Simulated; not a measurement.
# VRh3C4B4Tb2, PBE: a self-consistent calculation at fixed positions

Program: an electronic-structure code (development build), plane waves with its own PAW datasets. The cell is a stack of two films. It was generated, and needn't be a real material.

## Input

Lengths are in Å, energies in eV and positions fractional. Keys for the starting density, mixing and convergence are left out.

```yaml
crystal:
  lattice:
    - [5.483413, -0.087439, 0.051605]
    - [0.060216, -3.558457, -0.107954]
    - [0.085944, 0.261072, 8.981068]
  atoms:
    - { symbol: V, position: [0.534057, 0.041615, 0.231268] }
    - { symbol: Rh, position: [0.281783, 0.516301, 0.084614] }
    - { symbol: Rh, position: [0.029722, 0.03139, 0.239667] }
    - { symbol: Rh, position: [0.77679, 0.538094, 0.073926] }
    - { symbol: C, position: [0.229563, 0.034739, 0.874912] }
    - { symbol: C, position: [0.392707, 0.031865, 0.594476] }
    - { symbol: C, position: [0.893121, 0.024234, 0.696001] }
    - { symbol: C, position: [0.705361, 0.020541, 0.400133] }
    - { symbol: B, position: [0.412798, 0.046549, 0.425211] }
    - { symbol: B, position: [0.165574, 0.046795, 0.710033] }
    - { symbol: B, position: [0.695566, 0.046162, 0.583919] }
    - { symbol: B, position: [0.909892, 0.028384, 0.870065] }
    - { symbol: Tb, position: [0.054631, 0.526892, 0.494786] }
    - { symbol: Tb, position: [0.551233, 0.545969, 0.792299] }
kpoints:
  mp_grid: { grid: [4, 5, 2], shift: [0.5, 0.5, 0.5] }
magnetization:
  spin_polarized: false
scf:
  occupations: { method: fermi_dirac }
  lower_state_search: "off"
hamiltonian:
  pseudopotentials: { kind: paw }
  xc: pbe
basis:
  ecutwfc: 420
```

## Result

- Free energy: -43624.4458 eV per cell, -3116.0318 eV per atom (its zero depends on the PAW datasets)
- Energy extrapolated to zero smearing: -43623.6214 eV per cell
- Valence electrons: 130
- k-points at the start of the run: 20
- Spin: not polarised

Electrons near each atom are the smooth valence density's integral over a sphere (radii in Å: V 1.40, Rh 1.40, C 1.06, B 1.15, Tb 1.40). The spheres may overlap, only waves up to 11 Å⁻¹ are summed, and the values aren't ionic charges.

| Atom | Electrons |
|---|---|
| V 1 | 12.99 |
| Rh 2 | 16.17 |
| Rh 3 | 16.29 |
| Rh 4 | 16.21 |
| C 5 | 3.85 |
| C 6 | 4.23 |
| C 7 | 4.44 |
| C 8 | 4.14 |
| B 9 | 3.66 |
| B 10 | 3.96 |
| B 11 | 3.71 |
| B 12 | 3.02 |
| Tb 13 | 16.99 |
| Tb 14 | 17.00 |

Long-wave Fourier components of the smooth valence density, as its integral over the cell times exp(-iG·r), in electrons:

| h k l | d, Å | Re | Im |
|---|---|---|---|
| 0 0 1 | 8.968 | 9.28 | -16.1 |
| 1 0 0 | 5.480 | 2.71 | -0.53 |
| 1 0 1 | 4.719 | -16.2 | -8.95 |
| 1 0 -1 | 4.634 | -9.91 | 16.2 |
| 0 0 2 | 4.484 | -6.89 | -16.3 |
| 0 1 0 | 3.552 | -10.9 | 1.56 |
| 1 0 2 | 3.506 | 13.1 | -9.69 |
| 1 0 -2 | 3.436 | 17.2 | -1.98 |
| 0 1 -1 | 3.373 | -9.90 | 16.5 |
| 0 1 1 | 3.237 | -18.5 | -10.2 |
| 1 1 0 | 3.028 | 0.35 | -0.56 |
| 0 0 3 | 2.989 | -21.6 | -11.6 |
| 1 -1 0 | 2.936 | 4.46 | 1.15 |
| 1 1 -1 | 2.904 | 4.64 | -19.9 |

This state isn't known to be the ground state.
